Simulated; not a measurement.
# Na2F12P2, a composed functional: a self-consistent calculation at fixed positions

Program: an electronic-structure code (development build), plane waves with its own PAW datasets. The cell is a slab in vacuum. It was generated, and needn't be a real material.

## Input

Lengths are in Å, energies in eV and positions fractional. Keys for the starting density, mixing and convergence are left out.

```yaml
crystal:
  lattice:
    - [5.404603, 0.0, 0.0]
    - [2.685776, -4.856071, 0.0]
    - [0.0, 0.0, 24.93053204]
  atoms:
    - { symbol: Na, position: [0.662053, 0.617539, 0.39578143] }
    - { symbol: Na, position: [0.004449, 0.987944, 0.56890592] }
    - { symbol: F, position: [0.23621, 0.846773, 0.34258414] }
    - { symbol: F, position: [0.61098, 0.164812, 0.51710061] }
    - { symbol: F, position: [0.862191, 0.226019, 0.34184342] }
    - { symbol: F, position: [0.205211, 0.576336, 0.51874165] }
    - { symbol: F, position: [0.051568, 0.443313, 0.44391319] }
    - { symbol: F, position: [0.430603, 0.773456, 0.62230288] }
    - { symbol: F, position: [0.46798, 0.034838, 0.44464461] }
    - { symbol: F, position: [0.825405, 0.384692, 0.62254263] }
    - { symbol: F, position: [0.451432, 0.433789, 0.44594283] }
    - { symbol: F, position: [0.822005, 0.780515, 0.62262636] }
    - { symbol: F, position: [0.827353, 0.825544, 0.3409474] }
    - { symbol: F, position: [0.208363, 0.183812, 0.52005777] }
    - { symbol: P, position: [0.32397, 0.308617, 0.48540782] }
    - { symbol: P, position: [0.699248, 0.65055, 0.6590526] }
kpoints:
  mp_grid: { grid: [4, 4, 1], shift: [0.0, 0.0, 0.0] }
magnetization:
  spin_polarized: false
scf:
  occupations: { method: fermi_dirac }
  lower_state_search: "off"
hamiltonian:
  pseudopotentials: { kind: paw }
  xc: { exchange: r2scan, correlation: pbe }
efield:
  axis: 3
  dipole_correction: true
  amplitude: -0.222
basis:
  ecutwfc: 500
```

## Result

- Free energy: -14209.6373 eV per cell, -888.1023 eV per atom (its zero depends on the PAW datasets)
- Energy extrapolated to zero smearing: -14209.4455 eV per cell
- Valence electrons: 112
- k-points at the start of the run: 10
- Spin: not polarised

Electrons near each atom are the smooth valence density's integral over a sphere (radii in Å: Na 1.40, F 0.96, P 1.39). The spheres may overlap, only waves up to 11 Å⁻¹ are summed, and the values aren't ionic charges.

| Atom | Electrons |
|---|---|
| Na 1 | 8.35 |
| Na 2 | 8.28 |
| F 3 | 6.39 |
| F 4 | 6.94 |
| F 5 | 6.40 |
| F 6 | 6.95 |
| F 7 | 6.87 |
| F 8 | 6.90 |
| F 9 | 6.86 |
| F 10 | 6.89 |
| F 11 | 6.96 |
| F 12 | 6.95 |
| F 13 | 6.42 |
| F 14 | 7.05 |
| P 15 | 12.81 |
| P 16 | 8.53 |

Long-wave Fourier components of the smooth valence density, as its integral over the cell times exp(-iG·r), in electrons:

| h k l | d, Å | Re | Im |
|---|---|---|---|
| 0 0 1 | 24.930 | -89.6 | -5.87 |
| 0 0 2 | 12.465 | 38.7 | 5.33 |
| 0 0 3 | 8.310 | 5.45 | 0.88 |
| 0 0 4 | 6.233 | -18.9 | -5.09 |
| 0 0 5 | 4.986 | 5.06 | 0.72 |
| 0 1 0 | 4.856 | -1.44 | 3.85 |
| 0 1 1 | 4.766 | -0.11 | 1.41 |
| 0 1 -1 | 4.766 | 4.96 | 3.46 |
| 1 0 0 | 4.729 | 1.14 | 6.04 |
| 1 1 0 | 4.716 | -2.69 | -4.49 |
| 1 0 1 | 4.647 | -0.48 | 1.06 |
| 1 0 -1 | 4.647 | 3.22 | 0.14 |
| 1 1 1 | 4.634 | 7.26 | -2.81 |
| 1 1 -1 | 4.634 | 1.53 | 1.20 |

This state isn't known to be the ground state.
